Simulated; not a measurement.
# Cd4O4H4Cl4, LDA: a self-consistent calculation at fixed positions

Program: an electronic-structure code (development build), plane waves with its own PAW datasets. The cell is disordered. It was generated, and needn't be a real material.

## Input

Lengths are in Å, energies in eV and positions fractional. Keys for the starting density, mixing and convergence are left out.

```yaml
crystal:
  lattice:
    - [6.409877, -0.662955, 0.82153]
    - [-0.14059, 7.255985, -0.87637]
    - [0.616312, 0.248343, 6.098668]
  atoms:
    - { symbol: Cd, position: [0.920787, 0.277219, 0.531444] }
    - { symbol: Cd, position: [0.989219, 0.946596, 0.121926] }
    - { symbol: Cd, position: [0.447469, 0.042706, 0.748893] }
    - { symbol: Cd, position: [0.522209, 0.233209, 0.250019] }
    - { symbol: O, position: [0.276281, 0.540815, 0.503653] }
    - { symbol: O, position: [0.929387, 0.406286, 0.968399] }
    - { symbol: O, position: [0.237149, 0.350251, 0.768157] }
    - { symbol: O, position: [0.537229, 0.413669, 0.868274] }
    - { symbol: H, position: [0.009492, 0.595978, 0.221025] }
    - { symbol: H, position: [0.23641, 0.712166, 0.116982] }
    - { symbol: H, position: [0.06901, 0.06157, 0.735197] }
    - { symbol: H, position: [0.206011, 0.476755, 0.053973] }
    - { symbol: Cl, position: [0.474356, 0.821226, 0.304568] }
    - { symbol: Cl, position: [0.702864, 0.596158, 0.450391] }
    - { symbol: Cl, position: [0.668765, 0.740121, 0.874423] }
    - { symbol: Cl, position: [0.061106, 0.796828, 0.545061] }
kpoints:
  mp_grid: { grid: [3, 3, 3], shift: [0.0, 0.0, 0.5] }
magnetization:
  spin_polarized: false
scf:
  occupations: { method: fermi_dirac, width: 0.0827 }
  lower_state_search: "off"
hamiltonian:
  pseudopotentials: { kind: paw }
  xc: lda
basis:
  ecutwfc: 420
```

## Result

- Free energy: -38907.4950 eV per cell, -2431.7184 eV per atom (its zero depends on the PAW datasets)
- Energy extrapolated to zero smearing: -38907.3688 eV per cell
- Valence electrons: 136
- k-points at the start of the run: 14
- Spin: not polarised

Electrons near each atom are the smooth valence density's integral over a sphere (radii in Å: Cd 1.40, O 0.95, H 0.66, Cl 1.28). The spheres may overlap, only waves up to 11 Å⁻¹ are summed, and the values aren't ionic charges.

| Atom | Electrons |
|---|---|
| Cd 1 | 18.42 |
| Cd 2 | 18.47 |
| Cd 3 | 18.43 |
| Cd 4 | 18.40 |
| O 5 | 5.18 |
| O 6 | 5.20 |
| O 7 | 5.15 |
| O 8 | 5.19 |
| H 9 | 0.39 |
| H 10 | 0.45 |
| H 11 | 0.43 |
| H 12 | 0.34 |
| Cl 13 | 6.02 |
| Cl 14 | 6.03 |
| Cl 15 | 5.99 |
| Cl 16 | 6.00 |

Long-wave Fourier components of the smooth valence density, as its integral over the cell times exp(-iG·r), in electrons:

| h k l | d, Å | Re | Im |
|---|---|---|---|
| 0 1 0 | 7.233 | 13.2 | -22.3 |
| 1 0 0 | 6.290 | -4.94 | 4.74 |
| 0 0 1 | 5.975 | -7.91 | -0.22 |
| 1 -1 0 | 5.059 | -5.43 | -12.9 |
| 1 0 1 | 4.880 | 5.46 | -5.44 |
| 0 1 -1 | 4.731 | 8.86 | 12.0 |
| 0 1 1 | 4.492 | 14.8 | 4.83 |
| 1 1 0 | 4.485 | 0.95 | 3.05 |
| 1 -1 1 | 4.330 | 9.27 | -23.6 |
| 1 0 -1 | 3.935 | -10.7 | 5.75 |
| 1 1 1 | 3.811 | 16.9 | -13.0 |
| 0 2 0 | 3.616 | -5.52 | 14.4 |
| 1 -1 -1 | 3.517 | 27.2 | -3.20 |
| 1 1 -1 | 3.398 | -15.9 | 35.6 |

This state isn't known to be the ground state.
